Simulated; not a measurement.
# Sb2F6, a composed functional: a self-consistent calculation at fixed positions

Program: an electronic-structure code (development build), plane waves with its own PAW datasets. The cell is strained, with displaced atoms. It was generated, and needn't be a real material.

## Input

Lengths are in Å, energies in eV and positions fractional. Keys for the starting density, mixing and convergence are left out.

```yaml
crystal:
  lattice:
    - [2.488664, 3.728049, -0.022021]
    - [2.521709, -3.749975, 0.028249]
    - [-0.009134, 0.048922, -7.328185]
  atoms:
    - { symbol: Sb, position: [0.224203, 0.811779, 0.738856] }
    - { symbol: Sb, position: [0.778251, 0.245567, 0.269697] }
    - { symbol: F, position: [0.602773, 0.740406, 0.759772] }
    - { symbol: F, position: [0.69076, 0.595099, 0.286711] }
    - { symbol: F, position: [0.989622, 0.449913, 0.912967] }
    - { symbol: F, position: [0.021957, 0.429766, 0.580606] }
    - { symbol: F, position: [0.456628, 0.01371, 0.045695] }
    - { symbol: F, position: [0.46352, 0.052231, 0.412948] }
kpoints:
  mp_grid: { grid: [4, 4, 3], shift: [0.0, 0.0, 0.0] }
magnetization:
  spin_polarized: false
scf:
  occupations: { method: fermi_dirac }
  lower_state_search: "off"
hamiltonian:
  pseudopotentials: { kind: paw }
  xc: { exchange: slater, correlation: none }
basis:
  ecutwfc: 420
```

## Result

- Free energy: -17060.8319 eV per cell, -2132.6040 eV per atom (its zero depends on the PAW datasets)
- Energy extrapolated to zero smearing: -17060.8319 eV per cell
- Valence electrons: 72
- k-points at the start of the run: 26
- Spin: not polarised

Electrons near each atom are the smooth valence density's integral over a sphere (radii in Å: Sb 1.40, F 0.96). The spheres may overlap, only waves up to 11 Å⁻¹ are summed, and the values aren't ionic charges.

| Atom | Electrons |
|---|---|
| Sb 1 | 13.33 |
| Sb 2 | 14.13 |
| F 3 | 6.71 |
| F 4 | 6.77 |
| F 5 | 6.63 |
| F 6 | 6.67 |
| F 7 | 6.61 |
| F 8 | 6.84 |

Long-wave Fourier components of the smooth valence density, as the integral over the cell of the density times exp(-iG·r), in electrons:

| h k l | d, Å | Re | Im |
|---|---|---|---|
| 0 0 1 | 7.328 | -2.96 | 1.63 |
| 0 1 0 | 4.179 | -0.53 | 1.63 |
| 1 0 0 | 4.146 | -3.07 | 5.84 |
| 1 -1 0 | 3.739 | -31.1 | -2.48 |
| 0 0 2 | 3.664 | -17.2 | 6.61 |
| 0 1 -1 | 3.645 | 22.2 | 4.13 |
| 1 0 1 | 3.616 | 19.4 | 6.76 |
| 0 1 1 | 3.616 | -19.0 | -0.22 |
| 1 0 -1 | 3.600 | -21.0 | -8.50 |
| 1 -1 1 | 3.348 | -5.59 | -0.60 |
| 1 -1 -1 | 3.312 | 4.10 | 1.14 |
| 0 1 -2 | 2.768 | 0.55 | -8.99 |
| 1 0 2 | 2.753 | -4.83 | -11.8 |
| 0 1 2 | 2.742 | 4.49 | -11.4 |

This state isn't known to be the ground state.
